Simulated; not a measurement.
# Ho2Ir4, PBE: a self-consistent calculation at fixed positions

Program: an electronic-structure code (development build), plane waves with its own PAW datasets. The cell is a known structure type with other elements put in, then strained and with its atoms displaced. It was generated, and needn't be a real material.

## Input

Lengths are in Å, energies in eV and positions fractional. Keys for the starting density, mixing and convergence are left out.

```yaml
crystal:
  lattice:
    - [0.017822, 3.778956, 3.728357]
    - [3.689964, 0.040034, 3.706146]
    - [3.676168, 3.742948, 0.05383]
  atoms:
    - { symbol: Ho, position: [0.998406, 0.998545, 0.003167] }
    - { symbol: Ho, position: [0.259162, 0.261973, 0.23933] }
    - { symbol: Ir, position: [0.645882, 0.610106, 0.628968] }
    - { symbol: Ir, position: [0.146078, 0.682393, 0.589506] }
    - { symbol: Ir, position: [0.586411, 0.658266, 0.131153] }
    - { symbol: Ir, position: [0.591211, 0.118585, 0.630923] }
kpoints:
  mp_grid: { grid: [4, 4, 4], shift: [0.5, 0.0, 0.0] }
magnetization:
  spin_polarized: false
scf:
  occupations: { method: cold, width: 0.1284 }
  lower_state_search: "off"
hamiltonian:
  pseudopotentials: { kind: paw }
  xc: pbe
basis:
  ecutwfc: 420
```

## Result

- Free energy: -70377.4969 eV per cell, -11729.5828 eV per atom (its zero depends on the PAW datasets)
- Energy extrapolated to zero smearing: -70377.5012 eV per cell
- Valence electrons: 110
- k-points at the start of the run: 32
- Spin: not polarised

Electrons near each atom are the smooth valence density's integral over a sphere (radii in Å: Ho 1.40, Ir 1.40). The spheres may overlap, only waves up to 11 Å⁻¹ are summed, and the values aren't ionic charges.

| Atom | Electrons |
|---|---|
| Ho 1 | 19.17 |
| Ho 2 | 19.19 |
| Ir 3 | 16.25 |
| Ir 4 | 16.35 |
| Ir 5 | 16.40 |
| Ir 6 | 16.27 |

Long-wave Fourier components of the smooth valence density, as its integral over the cell times exp(-iG·r), in electrons:

| h k l | d, Å | Re | Im |
|---|---|---|---|
| 1 1 1 | 4.317 | -0.07 | -1.29 |
| 1 0 0 | 4.289 | -6.37 | -2.68 |
| 0 1 0 | 4.256 | 2.50 | 5.71 |
| 0 0 1 | 4.234 | -2.18 | -0.60 |
| 1 0 1 | 3.740 | -3.28 | -0.28 |
| 1 1 0 | 3.690 | 2.73 | 0.56 |
| 0 1 1 | 3.674 | 2.05 | -0.27 |
| 2 1 1 | 2.654 | 24.4 | 9.37 |
| 1 1 2 | 2.622 | 24.3 | 2.02 |
| 1 -1 0 | 2.620 | 23.6 | -1.36 |
| 1 2 1 | 2.615 | 22.6 | -10.9 |
| 0 1 -1 | 2.600 | 22.8 | -4.27 |
| 1 0 -1 | 2.592 | 24.6 | 0.65 |
| 2 1 2 | 2.264 | 17.3 | -23.7 |

This state isn't known to be the ground state.
